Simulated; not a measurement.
# PdRb2Br6, PBE: a self-consistent calculation at fixed positions

Program: an electronic-structure code (development build), plane waves with its own PAW datasets. The cell is strained, with displaced atoms. It was generated, and needn't be a real material.

## Input

Lengths are in Å, energies in eV and positions fractional. Keys for the starting density, mixing and convergence are left out.

```yaml
crystal:
  lattice:
    - [0.074842, 5.12945, 5.052352]
    - [5.09134, 0.049824, 5.077369]
    - [5.128583, 5.19171, 0.012582]
  atoms:
    - { symbol: Pd, position: [0.999319, 0.999873, 0.997639] }
    - { symbol: Rb, position: [0.251609, 0.242869, 0.250724] }
    - { symbol: Rb, position: [0.755684, 0.745852, 0.744562] }
    - { symbol: Br, position: [0.746954, 0.255182, 0.246249] }
    - { symbol: Br, position: [0.253079, 0.746453, 0.247265] }
    - { symbol: Br, position: [0.24309, 0.753351, 0.756963] }
    - { symbol: Br, position: [0.750335, 0.257194, 0.744948] }
    - { symbol: Br, position: [0.2432, 0.256417, 0.755812] }
    - { symbol: Br, position: [0.753956, 0.749393, 0.254406] }
kpoints:
  mp_grid: { grid: [3, 3, 3], shift: [0.5, 0.0, 0.5] }
magnetization:
  spin_polarized: false
scf:
  occupations: { method: fermi_dirac }
  lower_state_search: "off"
hamiltonian:
  pseudopotentials: { kind: paw }
  xc: pbe
basis:
  ecutwfc: 420
```

## Result

- Free energy: -30215.1743 eV per cell, -3357.2416 eV per atom (its zero depends on the PAW datasets)
- Energy extrapolated to zero smearing: -30215.1518 eV per cell
- Valence electrons: 78
- k-points at the start of the run: 14
- Spin: not polarised

Electrons near each atom are the smooth valence density's integral over a sphere (radii in Å: Pd 1.40, Rb 1.40, Br 1.40). The spheres may overlap, only waves up to 11 Å⁻¹ are summed, and the values aren't ionic charges.

| Atom | Electrons |
|---|---|
| Pd 1 | 17.23 |
| Rb 2 | 7.45 |
| Rb 3 | 7.45 |
| Br 4 | 6.03 |
| Br 5 | 6.02 |
| Br 6 | 6.06 |
| Br 7 | 6.02 |
| Br 8 | 6.04 |
| Br 9 | 6.04 |

Long-wave Fourier components of the smooth valence density, as its integral over the cell times exp(-iG·r), in electrons:

| h k l | d, Å | Re | Im |
|---|---|---|---|
| 1 1 1 | 5.928 | 16.3 | 0.29 |
| 0 0 1 | 5.908 | 15.9 | 0.21 |
| 0 1 0 | 5.852 | 15.2 | 0.01 |
| 1 0 0 | 5.814 | 16.4 | 0.08 |
| 1 0 1 | 5.135 | 12.3 | 0.23 |
| 0 1 1 | 5.072 | 12.2 | -0.42 |
| 1 1 0 | 5.059 | 12.2 | -0.17 |
| 1 1 2 | 3.648 | 15.5 | 0.25 |
| 0 1 -1 | 3.608 | 15.4 | 0.07 |
| 2 1 1 | 3.599 | 15.4 | 0.86 |
| 1 2 1 | 3.595 | 15.4 | 1.55 |
| 1 -1 0 | 3.569 | 15.3 | -0.79 |
| 1 0 -1 | 3.568 | 15.4 | -1.40 |
| 1 0 2 | 3.107 | 12.4 | 0.41 |

This state isn't known to be the ground state.
